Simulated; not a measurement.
# CsAs4O6Cl, a composed functional: a self-consistent calculation at fixed positions

Program: an electronic-structure code (development build), plane waves with its own PAW datasets. The cell is a known structure type with other elements put in, at an estimated volume. It was generated, and needn't be a real material.

## Input

Lengths are in Å, energies in eV and positions fractional. Keys for the starting density, mixing and convergence are left out.

```yaml
crystal:
  lattice:
    - [5.357225, 0.0, 0.0]
    - [-2.678613, 4.639498, 0.0]
    - [0.0, 0.0, 9.125728]
  atoms:
    - { symbol: Cs, position: [0.0, 0.0, 0.5] }
    - { symbol: As, position: [0.33333, 0.66667, 0.20796] }
    - { symbol: As, position: [0.66666, 0.33333, 0.20796] }
    - { symbol: As, position: [0.33333, 0.66667, 0.79204] }
    - { symbol: As, position: [0.66667, 0.33334, 0.79204] }
    - { symbol: O, position: [0.5, 0.0, 0.3171] }
    - { symbol: O, position: [0.5, 0.5, 0.3171] }
    - { symbol: O, position: [0.0, 0.5, 0.3171] }
    - { symbol: O, position: [0.0, 0.5, 0.6829] }
    - { symbol: O, position: [0.5, 0.5, 0.6829] }
    - { symbol: O, position: [0.5, 0.0, 0.6829] }
    - { symbol: Cl, position: [0.0, 0.0, 0.0] }
kpoints:
  mp_grid: { grid: [4, 4, 2], shift: [0.0, 0.0, 0.0] }
magnetization:
  spin_polarized: false
scf:
  occupations: { method: fermi_dirac, width: 0.095 }
  lower_state_search: "off"
hamiltonian:
  pseudopotentials: { kind: paw }
  xc: { exchange: { slater: 0.82, rpw86: 0.18 }, correlation: lyp }
basis:
  ecutwfc: 420
```

## Result

- Free energy: -28901.4040 eV per cell, -2408.4503 eV per atom (its zero depends on the PAW datasets)
- Energy extrapolated to zero smearing: -28901.4040 eV per cell
- Valence electrons: 112
- k-points at the start of the run: 8
- Spin: not polarised

Electrons near each atom are the smooth valence density's integral over a sphere (radii in Å: Cs 1.40, As 1.40, O 0.95, Cl 1.28). The spheres may overlap, only waves up to 11 Å⁻¹ are summed, and the values aren't ionic charges.

| Atom | Electrons |
|---|---|
| Cs 1 | 6.67 |
| As 2 | 14.79 |
| As 3 | 14.79 |
| As 4 | 14.79 |
| As 5 | 14.79 |
| O 6 | 5.69 |
| O 7 | 5.69 |
| O 8 | 5.69 |
| O 9 | 5.69 |
| O 10 | 5.69 |
| O 11 | 5.69 |
| Cl 12 | 6.07 |

Long-wave Fourier components of the smooth valence density, as its integral over the cell times exp(-iG·r), in electrons:

| h k l | d, Å | Re | Im |
|---|---|---|---|
| 0 0 1 | 9.126 | -0.88 | 0.00 |
| 0 1 0 | 4.639 | -24.2 | 0.00 |
| 1 0 0 | 4.639 | -24.2 | 0.00 |
| 1 -1 0 | 4.639 | -24.2 | 0.00 |
| 0 0 2 | 4.563 | -51.8 | 0.00 |
| 0 1 1 | 4.136 | -1.91 | 0.00 |
| 0 1 -1 | 4.136 | -1.91 | 0.00 |
| 1 -1 1 | 4.136 | -1.91 | 0.00 |
| 1 -1 -1 | 4.136 | -1.91 | 0.00 |
| 1 0 1 | 4.136 | -1.91 | 0.00 |
| 1 0 -1 | 4.136 | -1.91 | 0.00 |
| 0 1 2 | 3.253 | 31.3 | 0.00 |
| 0 1 -2 | 3.253 | 31.3 | 0.00 |
| 1 0 2 | 3.253 | 31.3 | 0.00 |

This state isn't known to be the ground state.
